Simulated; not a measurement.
# Cu3AsSe4, a composed functional: a self-consistent calculation at fixed positions

Program: an electronic-structure code (development build), plane waves with its own PAW datasets. The cell is a known structure type with other elements put in, then strained and with its atoms displaced. It was generated, and needn't be a real material.

## Input

Lengths are in Å, energies in eV and positions fractional. Keys for the starting density, mixing and convergence are left out.

```yaml
crystal:
  lattice:
    - [5.46934, 0.027437, -0.014991]
    - [0.027437, 5.518642, -0.001758]
    - [-0.014991, -0.001758, 5.4494]
  atoms:
    - { symbol: Cu, position: [0.031468, 0.512762, 0.50822] }
    - { symbol: Cu, position: [0.499767, 0.999056, 0.489822] }
    - { symbol: Cu, position: [0.493583, 0.495725, 0.014691] }
    - { symbol: As, position: [0.490548, 0.482929, 0.500332] }
    - { symbol: Se, position: [0.246158, 0.254882, 0.25021] }
    - { symbol: Se, position: [0.264041, 0.698825, 0.698574] }
    - { symbol: Se, position: [0.745418, 0.733454, 0.263698] }
    - { symbol: Se, position: [0.757534, 0.275601, 0.747842] }
kpoints:
  mp_grid: { grid: [4, 3, 4], shift: [0.0, 0.5, 0.0] }
magnetization:
  spin_polarized: false
scf:
  occupations: { method: cold, width: 0.0158 }
  lower_state_search: "off"
hamiltonian:
  pseudopotentials: { kind: paw }
  xc: { exchange: r2scan, correlation: pbe }
basis:
  ecutwfc: 500
```

## Result

- Free energy: -46663.1109 eV per cell, -5832.8889 eV per atom (its zero depends on the PAW datasets)
- Energy extrapolated to zero smearing: -46663.1109 eV per cell
- Valence electrons: 136
- k-points at the start of the run: 26
- Spin: not polarised

Electrons near each atom are the smooth valence density's integral over a sphere (radii in Å: Cu 1.40, As 1.40, Se 1.40). The spheres may overlap, only waves up to 11 Å⁻¹ are summed, and the values aren't ionic charges.

| Atom | Electrons |
|---|---|
| Cu 1 | 19.59 |
| Cu 2 | 18.82 |
| Cu 3 | 18.95 |
| As 4 | 14.98 |
| Se 5 | 15.38 |
| Se 6 | 16.16 |
| Se 7 | 15.32 |
| Se 8 | 15.31 |

Long-wave Fourier components of the smooth valence density, as its integral over the cell times exp(-iG·r), in electrons:

| h k l | d, Å | Re | Im |
|---|---|---|---|
| 0 1 0 | 5.518 | -38.8 | -0.95 |
| 1 0 0 | 5.469 | -31.2 | -4.83 |
| 0 0 1 | 5.449 | -36.1 | -2.48 |
| 1 1 0 | 3.904 | -4.87 | 6.02 |
| 0 1 -1 | 3.879 | -4.26 | -0.76 |
| 0 1 1 | 3.876 | -2.45 | -9.74 |
| 1 0 -1 | 3.871 | -3.37 | 3.05 |
| 1 -1 0 | 3.865 | -3.56 | 4.95 |
| 1 0 1 | 3.850 | -4.71 | 8.82 |
| 1 1 -1 | 3.180 | 33.0 | -48.2 |
| 1 1 1 | 3.167 | 29.5 | 37.3 |
| 1 -1 -1 | 3.158 | 40.0 | 42.0 |
| 1 -1 1 | 3.148 | 33.4 | -47.0 |
| 0 2 0 | 2.759 | 12.9 | -3.79 |

This state isn't known to be the ground state.
